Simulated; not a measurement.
# CdMgC2O6, a composed functional: a self-consistent calculation at fixed positions

Program: an electronic-structure code (development build), plane waves with its own PAW datasets. The cell is strained, with displaced atoms. It was generated, and needn't be a real material.

## Input

Lengths are in Å, energies in eV and positions fractional. Keys for the starting density, mixing and convergence are left out.

```yaml
crystal:
  lattice:
    - [2.38505, 4.072431, -0.062071]
    - [-2.414289, 4.089313, -0.03267]
    - [-0.022342, -2.78028, 5.180693]
  atoms:
    - { symbol: Cd, position: [0.005165, 0.997957, 0.001899] }
    - { symbol: Mg, position: [0.495946, 0.519483, 0.510251] }
    - { symbol: C, position: [0.231448, 0.254664, 0.733369] }
    - { symbol: C, position: [0.760102, 0.758258, 0.275625] }
    - { symbol: O, position: [0.756355, 0.769453, 0.8345] }
    - { symbol: O, position: [0.314093, 0.750413, 0.847642] }
    - { symbol: O, position: [0.761945, 0.302979, 0.835008] }
    - { symbol: O, position: [0.22357, 0.229872, 0.158782] }
    - { symbol: O, position: [0.682465, 0.23979, 0.158686] }
    - { symbol: O, position: [0.23722, 0.686843, 0.159117] }
kpoints:
  mp_grid: { grid: [5, 5, 4], shift: [0.0, 0.0, 0.0] }
magnetization:
  spin_polarized: false
scf:
  occupations: { method: tetrahedron }
  lower_state_search: "off"
hamiltonian:
  pseudopotentials: { kind: paw }
  xc: { exchange: r2scan, correlation: pbesol }
basis:
  ecutwfc: 500
```

## Result

- Free energy: -14089.4449 eV per cell, -1408.9445 eV per atom (its zero depends on the PAW datasets)
- Valence electrons: 74
- k-points at the start of the run: 51
- Spin: not polarised

Electrons near each atom are the smooth valence density's integral over a sphere (radii in Å: Cd 1.40, Mg 1.40, C 1.06, O 0.95). The spheres may overlap, only waves up to 11 Å⁻¹ are summed, and the values aren't ionic charges.

| Atom | Electrons |
|---|---|
| Cd 1 | 23.30 |
| Mg 2 | 9.20 |
| C 3 | 2.77 |
| C 4 | 2.77 |
| O 5 | 5.79 |
| O 6 | 5.76 |
| O 7 | 5.73 |
| O 8 | 5.91 |
| O 9 | 5.67 |
| O 10 | 5.75 |

Long-wave Fourier components of the smooth valence density, as its integral over the cell times exp(-iG·r), in electrons:

| h k l | d, Å | Re | Im |
|---|---|---|---|
| 0 0 1 | 5.148 | 25.2 | 0.49 |
| 0 1 0 | 4.007 | 5.64 | 1.07 |
| 1 1 -1 | 3.967 | 7.01 | 0.11 |
| 1 0 0 | 3.962 | 5.72 | -0.62 |
| 1 0 -1 | 3.672 | 25.4 | 0.05 |
| 0 1 -1 | 3.657 | 25.1 | 0.11 |
| 1 1 0 | 3.573 | 25.3 | -0.92 |
| 1 1 -2 | 2.837 | 15.5 | 0.05 |
| 0 1 1 | 2.825 | 14.5 | -1.48 |
| 1 0 1 | 2.787 | 13.7 | -1.61 |
| 0 0 2 | 2.574 | 4.87 | -1.13 |
| 1 0 -2 | 2.499 | 13.3 | -1.41 |
| 0 1 -2 | 2.479 | 13.8 | 0.64 |
| 1 1 1 | 2.436 | 13.1 | 0.68 |

This state isn't known to be the ground state.
